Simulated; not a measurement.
# H4Ti2Fe2, r2SCAN: a self-consistent calculation at fixed positions

Program: an electronic-structure code (development build), plane waves with its own PAW datasets. The cell is strained, with displaced atoms. It was generated, and needn't be a real material.

## Input

Lengths are in Å, energies in eV and positions fractional. Keys for the starting density, mixing and convergence are left out.

```yaml
crystal:
  lattice:
    - [4.619974, -0.037192, -0.017795]
    - [-0.602536, 4.607083, -0.011664]
    - [-0.010716, -0.008419, 2.815454]
  atoms:
    - { symbol: H, position: [0.997163, 0.988585, 0.96923] }
    - { symbol: Ti, position: [0.28639, 0.250094, 0.553762] }
    - { symbol: Ti, position: [0.725666, 0.755564, 0.458435] }
    - { symbol: H, position: [0.510713, 0.017095, 0.031909] }
    - { symbol: H, position: [0.037303, 0.516289, 0.464603] }
    - { symbol: H, position: [0.50171, 0.503875, 0.960228] }
    - { symbol: Fe, position: [0.223459, 0.762704, 0.030504] }
    - { symbol: Fe, position: [0.808168, 0.250331, 0.965803] }
kpoints:
  mp_grid: { grid: [4, 4, 6], shift: [0.0, 0.0, 0.0] }
magnetization:
  spin_polarized: false
scf:
  occupations: { method: fermi_dirac }
  lower_state_search: "off"
hamiltonian:
  pseudopotentials: { kind: paw }
  xc: r2scan
basis:
  ecutwfc: 500
```

## Result

- Free energy: -14044.8825 eV per cell, -1755.6103 eV per atom (its zero depends on the PAW datasets)
- Energy extrapolated to zero smearing: -14044.7893 eV per cell
- Valence electrons: 60
- k-points at the start of the run: 52
- Spin: not polarised

Electrons near each atom are the smooth valence density's integral over a sphere (radii in Å: H 0.66, Ti 1.40, Fe 1.40). The spheres may overlap, only waves up to 11 Å⁻¹ are summed, and the values aren't ionic charges.

| Atom | Electrons |
|---|---|
| H 1 | 0.81 |
| Ti 2 | 11.28 |
| Ti 3 | 11.20 |
| H 4 | 0.77 |
| H 5 | 0.71 |
| H 6 | 0.74 |
| Fe 7 | 16.35 |
| Fe 8 | 16.27 |

Long-wave Fourier components of the smooth valence density, as its integral over the cell times exp(-iG·r), in electrons:

| h k l | d, Å | Re | Im |
|---|---|---|---|
| 0 1 0 | 4.602 | 1.40 | 0.01 |
| 1 0 0 | 4.576 | 3.60 | -0.70 |
| 1 -1 0 | 3.494 | -7.76 | 1.12 |
| 1 1 0 | 3.042 | 7.94 | -1.99 |
| 0 0 1 | 2.815 | 9.68 | 0.79 |
| 0 1 -1 | 2.408 | -5.94 | 0.08 |
| 1 0 -1 | 2.407 | 6.61 | -0.77 |
| 0 1 1 | 2.395 | 9.11 | -0.40 |
| 1 0 1 | 2.389 | 5.73 | -0.41 |
| 0 2 0 | 2.301 | -28.3 | 1.79 |
| 2 0 0 | 2.288 | -24.5 | 3.73 |
| 1 -1 -1 | 2.194 | -25.7 | 0.37 |
| 1 -1 1 | 2.190 | -26.5 | 1.74 |
| 1 -2 0 | 2.180 | -3.81 | -0.07 |

This state isn't known to be the ground state.
